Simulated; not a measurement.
# AuScSe2, a composed functional: a self-consistent calculation at fixed positions

Program: an electronic-structure code (development build), plane waves with its own PAW datasets. The cell is a known structure type with other elements put in, then strained and with its atoms displaced. It was generated, and needn't be a real material.

## Input

Lengths are in Å, energies in eV and positions fractional. Keys for the starting density, mixing and convergence are left out.

```yaml
crystal:
  lattice:
    - [1.850698, 3.1614, 0.063146]
    - [-1.811126, 3.138553, -0.019307]
    - [-1.654919, 1.090565, 7.696667]
  atoms:
    - { symbol: Au, position: [0.821548, 0.343246, 0.500459] }
    - { symbol: Sc, position: [0.361878, 0.330915, 0.003611] }
    - { symbol: Se, position: [0.939259, 0.138051, 0.822507] }
    - { symbol: Se, position: [0.753776, 0.527779, 0.192063] }
kpoints:
  mp_grid: { grid: [6, 6, 3], shift: [0.5, 0.0, 0.5] }
magnetization:
  spin_polarized: false
scf:
  occupations: { method: fermi_dirac }
  lower_state_search: "off"
hamiltonian:
  pseudopotentials: { kind: paw }
  xc: { exchange: r2scan, correlation: pbe }
basis:
  ecutwfc: 500
```

## Result

- Free energy: -26261.7568 eV per cell, -6565.4392 eV per atom (its zero depends on the PAW datasets)
- Energy extrapolated to zero smearing: -26261.7562 eV per cell
- Valence electrons: 62
- k-points at the start of the run: 54
- Spin: not polarised

Electrons near each atom are the smooth valence density's integral over a sphere (radii in Å: Au 1.40, Sc 1.40, Se 1.40). The spheres may overlap, only waves up to 11 Å⁻¹ are summed, and the values aren't ionic charges.

| Atom | Electrons |
|---|---|
| Au 1 | 17.81 |
| Sc 2 | 9.88 |
| Se 3 | 15.39 |
| Se 4 | 15.42 |

Long-wave Fourier components of the smooth valence density, as its integral over the cell times exp(-iG·r), in electrons:

| h k l | d, Å | Re | Im |
|---|---|---|---|
| 0 0 1 | 7.724 | 4.22 | -0.72 |
| 0 0 2 | 3.862 | 4.55 | 1.15 |
| 1 0 0 | 3.171 | 11.8 | 21.5 |
| 1 1 0 | 3.115 | 11.6 | -20.5 |
| 0 1 1 | 3.106 | 12.1 | 18.1 |
| 0 1 0 | 3.062 | -13.4 | -22.0 |
| 1 1 1 | 3.050 | -10.1 | 20.9 |
| 1 0 -1 | 3.032 | -11.1 | -18.7 |
| 1 0 1 | 2.843 | 1.84 | -0.49 |
| 1 1 -1 | 2.752 | 0.70 | -1.07 |
| 0 1 2 | 2.730 | 1.80 | 1.56 |
| 0 1 -1 | 2.643 | -6.04 | -14.1 |
| 1 1 2 | 2.621 | -3.25 | 14.8 |
| 0 0 3 | 2.575 | -23.2 | 2.24 |

This state isn't known to be the ground state.
